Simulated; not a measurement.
# Sc2Pt2, PBE: a self-consistent calculation at fixed positions

Program: an electronic-structure code (development build), plane waves with its own PAW datasets. The cell is strained, with displaced atoms. It was generated, and needn't be a real material.

## Input

Lengths are in Å, energies in eV and positions fractional. Keys for the starting density, mixing and convergence are left out.

```yaml
crystal:
  lattice:
    - [3.286088, 0.023402, -3.421141]
    - [0.076026, 3.198922, 0.052624]
    - [3.026008, 0.12865, 3.161061]
  atoms:
    - { symbol: Sc, position: [0.010009, 0.477397, 0.522133] }
    - { symbol: Sc, position: [0.512917, 0.511441, 0.016469] }
    - { symbol: Pt, position: [0.999426, 0.994389, 0.001328] }
    - { symbol: Pt, position: [0.508796, 0.003957, 0.496295] }
kpoints:
  mp_grid: { grid: [4, 6, 4], shift: [0.0, 0.0, 0.0] }
magnetization:
  spin_polarized: false
scf:
  occupations: { method: fermi_dirac, width: 0.0168 }
  lower_state_search: "off"
hamiltonian:
  pseudopotentials: { kind: paw }
  xc: pbe
basis:
  ecutwfc: 420
```

## Result

- Free energy: -29322.1141 eV per cell, -7330.5285 eV per atom (its zero depends on the PAW datasets)
- Energy extrapolated to zero smearing: -29322.1131 eV per cell
- Valence electrons: 58
- k-points at the start of the run: 52
- Spin: not polarised

Electrons near each atom are the smooth valence density's integral over a sphere (radii in Å: Sc 1.40, Pt 1.40). The spheres may overlap, only waves up to 11 Å⁻¹ are summed, and the values aren't ionic charges.

| Atom | Electrons |
|---|---|
| Sc 1 | 9.85 |
| Sc 2 | 9.85 |
| Pt 3 | 17.15 |
| Pt 4 | 17.14 |

Long-wave Fourier components of the smooth valence density, as its integral over the cell times exp(-iG·r), in electrons:

| h k l | d, Å | Re | Im |
|---|---|---|---|
| 1 0 0 | 4.739 | 0.03 | 1.02 |
| 0 0 1 | 4.367 | 0.04 | -0.15 |
| 1 0 -1 | 3.281 | 9.91 | -1.48 |
| 0 1 0 | 3.195 | 9.75 | -0.36 |
| 1 0 1 | 3.146 | 9.81 | 2.16 |
| 1 1 0 | 2.664 | -0.03 | -0.18 |
| 0 1 1 | 2.653 | 0.08 | 1.30 |
| 1 -1 0 | 2.635 | 0.12 | 1.08 |
| 0 1 -1 | 2.510 | -0.20 | 2.13 |
| 2 0 0 | 2.370 | 26.4 | -2.29 |
| 1 -1 -1 | 2.331 | 25.9 | -0.48 |
| 1 1 1 | 2.299 | 25.4 | -1.73 |
| 1 1 -1 | 2.250 | 24.6 | 0.34 |
| 1 -1 1 | 2.188 | 23.5 | -2.38 |

This state isn't known to be the ground state.
